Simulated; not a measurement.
# CsTeNi5S2, r2SCAN: a self-consistent calculation at fixed positions

Program: an electronic-structure code (development build), plane waves with its own PAW datasets. The cell is a known structure type with other elements put in, at an estimated volume. It was generated, and needn't be a real material.

## Input

Lengths are in Å, energies in eV and positions fractional. Keys for the starting density, mixing and convergence are left out.

```yaml
crystal:
  lattice:
    - [3.982006, 0.0, 0.0]
    - [0.0, 3.982006, 0.0]
    - [0.0, 0.0, 10.378126]
  atoms:
    - { symbol: Cs, position: [0.5, 0.5, 0.5] }
    - { symbol: Te, position: [0.5, 0.5, 0.0] }
    - { symbol: Ni, position: [0.0, 0.0, 0.0] }
    - { symbol: Ni, position: [0.0, 0.5, 0.19644] }
    - { symbol: Ni, position: [0.5, 0.0, 0.19644] }
    - { symbol: Ni, position: [0.0, 0.5, 0.80356] }
    - { symbol: Ni, position: [0.5, 0.0, 0.80356] }
    - { symbol: S, position: [0.0, 0.0, 0.31865] }
    - { symbol: S, position: [0.0, 0.0, 0.68135] }
kpoints:
  mp_grid: { grid: [5, 5, 2], shift: [0.0, 0.0, 0.0] }
magnetization:
  spin_polarized: false
scf:
  occupations: { method: cold, width: 0.0564 }
  lower_state_search: "off"
hamiltonian:
  pseudopotentials: { kind: paw }
  xc: r2scan
basis:
  ecutwfc: 500
```

## Result

- Free energy: -43720.6903 eV per cell, -4857.8545 eV per atom (its zero depends on the PAW datasets)
- Energy extrapolated to zero smearing: -43720.6900 eV per cell
- Valence electrons: 127
- k-points at the start of the run: 12
- Spin: not polarised

Electrons near each atom are the smooth valence density's integral over a sphere (radii in Å: Cs 1.40, Te 1.40, Ni 1.38, S 1.32). The spheres may overlap, only waves up to 11 Å⁻¹ are summed, and the values aren't ionic charges.

| Atom | Electrons |
|---|---|
| Cs 1 | 6.78 |
| Te 2 | 14.02 |
| Ni 3 | 17.33 |
| Ni 4 | 17.43 |
| Ni 5 | 17.43 |
| Ni 6 | 17.43 |
| Ni 7 | 17.43 |
| S 8 | 5.40 |
| S 9 | 5.40 |

Long-wave Fourier components of the smooth valence density, as its integral over the cell times exp(-iG·r), in electrons:

| h k l | d, Å | Re | Im |
|---|---|---|---|
| 0 0 1 | 10.378 | 43.0 | 0.00 |
| 0 0 2 | 5.189 | -21.5 | 0.00 |
| 0 1 0 | 3.982 | 6.62 | 0.00 |
| 1 0 0 | 3.982 | 6.62 | 0.00 |
| 0 1 1 | 3.718 | 5.20 | 0.00 |
| 0 1 -1 | 3.718 | 5.20 | 0.00 |
| 1 0 1 | 3.718 | 5.20 | 0.00 |
| 1 0 -1 | 3.718 | 5.20 | 0.00 |
| 0 0 3 | 3.459 | -21.7 | 0.00 |
| 0 1 2 | 3.159 | -2.64 | 0.00 |
| 0 1 -2 | 3.159 | -2.64 | 0.00 |
| 1 0 2 | 3.159 | -2.64 | 0.00 |
| 1 0 -2 | 3.159 | -2.64 | 0.00 |
| 1 1 0 | 2.816 | -23.6 | 0.00 |

This state isn't known to be the ground state.
